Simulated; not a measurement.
# SnMg2, r2SCAN: a self-consistent calculation at fixed positions

Program: an electronic-structure code (development build), plane waves with its own PAW datasets. The cell matches entry 1523289 of the Crystallography Open Database, at 1.045 times its volume per atom.

## Input

Lengths are in Å, energies in eV and positions fractional. Keys for the starting density, mixing and convergence are left out.

```yaml
crystal:
  lattice:
    - [0.0, 3.419631, 3.419631]
    - [3.419631, 0.0, 3.419631]
    - [3.419631, 3.419631, 0.0]
  atoms:
    - { symbol: Sn, position: [0.0, 0.0, 0.0] }
    - { symbol: Mg, position: [0.25, 0.25, 0.25] }
    - { symbol: Mg, position: [0.75, 0.75, 0.75] }
kpoints:
  mp_grid: { grid: [5, 5, 5], shift: [0.0, 0.0, 0.0] }
magnetization:
  spin_polarized: false
scf:
  occupations: { method: fermi_dirac }
  lower_state_search: "off"
hamiltonian:
  pseudopotentials: { kind: paw }
  xc: r2scan
basis:
  ecutwfc: 500
```

## Result

- Free energy: -9892.1693 eV per cell, -3297.3898 eV per atom (its zero depends on the PAW datasets)
- Energy extrapolated to zero smearing: -9892.1643 eV per cell
- Valence electrons: 34
- k-points at the start of the run: 10
- Spin: not polarised

Electrons near each atom are the smooth valence density's integral over a sphere (radii in Å: Sn 1.40, Mg 1.40). The spheres may overlap, only waves up to 11 Å⁻¹ are summed, and the values aren't ionic charges.

| Atom | Electrons |
|---|---|
| Sn 1 | 12.42 |
| Mg 2 | 8.79 |
| Mg 3 | 8.79 |

Long-wave Fourier components of the smooth valence density, as its integral over the cell times exp(-iG·r), in electrons:

| h k l | d, Å | Re | Im |
|---|---|---|---|
| 0 0 1 | 3.949 | 10.1 | 0.00 |
| 0 1 0 | 3.949 | 10.1 | 0.00 |
| 1 0 0 | 3.949 | 10.1 | 0.00 |
| 1 1 1 | 3.949 | 10.1 | 0.00 |
| 0 1 1 | 3.420 | -5.73 | 0.00 |
| 1 0 1 | 3.420 | -5.73 | 0.00 |
| 1 1 0 | 3.420 | -5.73 | 0.00 |
| 1 2 1 | 2.418 | 19.3 | 0.00 |
| 2 1 1 | 2.418 | 19.3 | 0.00 |
| 0 1 -1 | 2.418 | 19.3 | 0.00 |
| 1 0 -1 | 2.418 | 19.3 | 0.00 |
| 1 1 2 | 2.418 | 19.3 | 0.00 |
| 1 -1 0 | 2.418 | 19.3 | 0.00 |
| 1 2 2 | 2.062 | 5.29 | 0.00 |

This state isn't known to be the ground state.
